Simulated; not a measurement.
# YbAu2Mg2, ωPBEh: a self-consistent calculation at fixed positions

Program: an electronic-structure code (development build), plane waves with its own PAW datasets. The cell is a known structure type with other elements put in, then strained and with its atoms displaced. It was generated, and needn't be a real material.

## Input

Lengths are in Å, energies in eV and positions fractional. Keys for the starting density, mixing and convergence are left out.

```yaml
crystal:
  lattice:
    - [2.215624, 3.91608, -0.044595]
    - [-2.206758, 3.910962, -0.112199]
    - [0.109368, -0.14645, 7.087344]
  atoms:
    - { symbol: Yb, position: [0.046462, 0.993214, 0.006702], spin: 1.0 }
    - { symbol: Au, position: [0.641939, 0.631028, 0.239255], spin: 0.0 }
    - { symbol: Au, position: [0.321743, 0.356379, 0.75479], spin: 0.0 }
    - { symbol: Mg, position: [0.674877, 0.668724, 0.611302], spin: 0.0 }
    - { symbol: Mg, position: [0.388928, 0.333323, 0.358801], spin: 0.0 }
kpoints:
  mp_grid: { grid: [3, 3, 2], shift: [0, 0, 0] }
magnetization:
  spin_polarized: true
scf:
  occupations: { method: cold, width: 0.0319 }
hamiltonian:
  pseudopotentials: { kind: paw }
  xc: wpbeh
basis:
  ecutwfc: 420
```

## Result

The hybrid ran on the mesh above. Its free energy and density were then corrected to a 5×5×3 mesh, by adding the change that a PBE run showed between the two meshes.

- Free energy: -43917.5730 eV per cell, -8783.5146 eV per atom (its zero depends on the PAW datasets)
- Valence electrons: 82
- k-points at the start of the run: 10
- Spin: collinear
- Total spin moment of the cell: about -0.2 μB

Electrons near each atom are the smooth valence density's integral over a sphere (radii in Å: Yb 1.40, Au 1.40, Mg 1.40). The spheres may overlap, only waves up to 11 Å⁻¹ are summed, and the values aren't ionic charges. The spin moments are the program's own, from other spheres that don't overlap.

| Atom | Electrons | Spin moment, μB |
|---|---|---|
| Yb 1 | 22.12 | 0.01 |
| Au 2 | 18.01 | 0.01 |
| Au 3 | 17.90 | 0.01 |
| Mg 4 | 8.99 | 0.00 |
| Mg 5 | 9.14 | 0.01 |

Long-wave Fourier components of the smooth valence density, as its integral over the cell times exp(-iG·r), in electrons:

| h k l | d, Å | Re | Im |
|---|---|---|---|
| 0 0 1 | 7.080 | 10.9 | -2.11 |
| 1 1 0 | 3.911 | 4.31 | -4.73 |
| 1 0 0 | 3.854 | -6.67 | -5.19 |
| 0 1 0 | 3.843 | -7.39 | 0.11 |
| 0 0 2 | 3.540 | -8.79 | -2.55 |
| 1 1 -1 | 3.484 | 36.3 | 1.54 |
| 0 1 -1 | 3.446 | 11.4 | -0.38 |
| 1 0 1 | 3.395 | 35.9 | -2.74 |
| 1 0 -1 | 3.376 | 8.86 | -10.8 |
| 1 1 1 | 3.366 | 5.84 | -11.0 |
| 0 1 1 | 3.313 | 31.9 | 0.73 |
| 1 1 -2 | 2.679 | 34.7 | -6.44 |
| 0 1 -2 | 2.667 | 16.0 | 4.23 |
| 1 0 2 | 2.616 | 37.0 | -3.82 |

This state isn't known to be the ground state.
